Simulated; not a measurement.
# Pd5ZnSe, PBE: a self-consistent calculation at fixed positions

Program: an electronic-structure code (development build), plane waves with its own PAW datasets. The cell is strained, with displaced atoms. It was generated, and needn't be a real material.

## Input

Lengths are in Å, energies in eV and positions fractional. Keys for the starting density, mixing and convergence are left out.

```yaml
crystal:
  lattice:
    - [3.824015, 0.158618, 0.045398]
    - [0.158618, 3.843567, -0.050755]
    - [0.079734, -0.089143, 6.812914]
  atoms:
    - { symbol: Pd, position: [0.511423, 0.960895, 0.723546] }
    - { symbol: Pd, position: [0.0274, 0.435667, 0.722637] }
    - { symbol: Pd, position: [0.464405, 0.965516, 0.268976] }
    - { symbol: Pd, position: [0.056174, 0.44022, 0.309408] }
    - { symbol: Pd, position: [0.042473, 0.047092, 0.980479] }
    - { symbol: Zn, position: [0.448046, 0.584225, 0.009113] }
    - { symbol: Se, position: [0.99642, 0.978327, 0.4893] }
kpoints:
  mp_grid: { grid: [5, 5, 3], shift: [0.5, 0.5, 0.0] }
magnetization:
  spin_polarized: false
scf:
  occupations: { method: fermi_dirac }
  lower_state_search: "off"
hamiltonian:
  pseudopotentials: { kind: paw }
  xc: pbe
basis:
  ecutwfc: 420
```

## Result

- Free energy: -43650.3693 eV per cell, -6235.7670 eV per atom (its zero depends on the PAW datasets)
- Energy extrapolated to zero smearing: -43650.3329 eV per cell
- Valence electrons: 118
- k-points at the start of the run: 38
- Spin: not polarised

Electrons near each atom are the smooth valence density's integral over a sphere (radii in Å: Pd 1.40, Zn 1.40, Se 1.40). The spheres may overlap, only waves up to 11 Å⁻¹ are summed, and the values aren't ionic charges.

| Atom | Electrons |
|---|---|
| Pd 1 | 17.69 |
| Pd 2 | 17.73 |
| Pd 3 | 17.84 |
| Pd 4 | 17.88 |
| Pd 5 | 17.71 |
| Zn 6 | 11.84 |
| Se 7 | 15.96 |

Long-wave Fourier components of the smooth valence density, as its integral over the cell times exp(-iG·r), in electrons:

| h k l | d, Å | Re | Im |
|---|---|---|---|
| 0 0 1 | 6.809 | -0.68 | 1.19 |
| 0 1 0 | 3.833 | 18.3 | -1.65 |
| 1 0 0 | 3.813 | 15.7 | -15.5 |
| 0 0 2 | 3.405 | -13.0 | 6.85 |
| 0 1 -1 | 3.380 | -5.35 | 0.53 |
| 1 0 1 | 3.364 | -16.1 | -2.09 |
| 0 1 1 | 3.301 | -3.21 | 1.50 |
| 1 0 -1 | 3.292 | -5.36 | -6.46 |
| 1 1 0 | 2.823 | -15.2 | -15.4 |
| 1 1 -1 | 2.610 | 14.6 | -6.17 |
| 1 1 1 | 2.606 | 14.9 | -8.31 |
| 1 -1 0 | 2.598 | -11.2 | 20.6 |
| 0 1 -2 | 2.581 | 6.71 | 4.10 |
| 1 0 2 | 2.572 | 17.6 | 9.44 |

This state isn't known to be the ground state.
